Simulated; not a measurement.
# Cu2Rh4S8, r2SCAN: a self-consistent calculation at fixed positions

Program: an electronic-structure code (development build), plane waves with its own PAW datasets. The cell is a slab in vacuum. It was generated, and needn't be a real material.

## Input

Lengths are in Å, energies in eV and positions fractional. Keys for the starting density, mixing and convergence are left out.

```yaml
crystal:
  lattice:
    - [7.27149, 0.0, 0.0]
    - [3.46474, 6.290975, 0.0]
    - [0.0, 0.0, 21.88653436]
  atoms:
    - { symbol: Cu, position: [0.356703, 0.307414, 0.61163335] }
    - { symbol: Cu, position: [0.346117, 0.273634, 0.42107928] }
    - { symbol: Rh, position: [0.837836, 0.812652, 0.51150262] }
    - { symbol: Rh, position: [0.851281, 0.295571, 0.51861908] }
    - { symbol: Rh, position: [0.311569, 0.81057, 0.51939629] }
    - { symbol: Rh, position: [0.644763, 0.643397, 0.38836665] }
    - { symbol: S, position: [0.494222, 0.504054, 0.45566951] }
    - { symbol: S, position: [0.154819, 0.670487, 0.58989257] }
    - { symbol: S, position: [0.957409, 0.499831, 0.44789922] }
    - { symbol: S, position: [0.974099, 0.992274, 0.45947355] }
    - { symbol: S, position: [0.499987, 0.93233, 0.45005739] }
    - { symbol: S, position: [0.160556, 0.141987, 0.5823183] }
    - { symbol: S, position: [0.671063, 0.649648, 0.56957032] }
    - { symbol: S, position: [0.70648, 0.12634, 0.58082086] }
kpoints:
  mp_grid: { grid: [3, 3, 1], shift: [0.0, 0.0, 0.0] }
magnetization:
  spin_polarized: false
scf:
  occupations: { method: fermi_dirac }
  lower_state_search: "off"
hamiltonian:
  pseudopotentials: { kind: paw }
  xc: r2scan
efield:
  axis: 3
  dipole_correction: true
  amplitude: -0.117
basis:
  ecutwfc: 500
```

## Result

- Free energy: -46170.4009 eV per cell, -3297.8858 eV per atom (its zero depends on the PAW datasets)
- Energy extrapolated to zero smearing: -46170.2248 eV per cell
- Valence electrons: 154
- k-points at the start of the run: 5
- Spin: not polarised

Electrons near each atom are the smooth valence density's integral over a sphere (radii in Å: Cu 1.40, Rh 1.40, S 1.32). The spheres may overlap, only waves up to 11 Å⁻¹ are summed, and the values aren't ionic charges.

| Atom | Electrons |
|---|---|
| Cu 1 | 18.34 |
| Cu 2 | 18.26 |
| Rh 3 | 16.27 |
| Rh 4 | 16.27 |
| Rh 5 | 16.20 |
| Rh 6 | 16.19 |
| S 7 | 5.31 |
| S 8 | 5.17 |
| S 9 | 5.31 |
| S 10 | 5.42 |
| S 11 | 5.42 |
| S 12 | 5.21 |
| S 13 | 5.23 |
| S 14 | 5.24 |

Long-wave Fourier components of the smooth valence density, as its integral over the cell times exp(-iG·r), in electrons:

| h k l | d, Å | Re | Im |
|---|---|---|---|
| 0 0 1 | 21.887 | -137 | 2.33 |
| 0 0 2 | 10.943 | 94.6 | -3.46 |
| 0 0 3 | 7.295 | -43.1 | 3.01 |
| 1 0 0 | 6.369 | -17.4 | -2.64 |
| 0 1 0 | 6.291 | -10.1 | -5.26 |
| 1 1 0 | 6.221 | -12.7 | -0.40 |
| 1 0 1 | 6.116 | 21.4 | 6.28 |
| 1 0 -1 | 6.116 | 2.33 | -5.32 |
| 0 1 1 | 6.046 | 15.4 | 7.24 |
| 0 1 -1 | 6.046 | -2.82 | -2.34 |
| 1 1 1 | 5.984 | -3.89 | 7.09 |
| 1 1 -1 | 5.984 | 21.0 | -3.56 |
| 1 0 2 | 5.505 | -10.3 | -4.88 |
| 1 0 -2 | 5.505 | 14.4 | 15.4 |

This state isn't known to be the ground state.
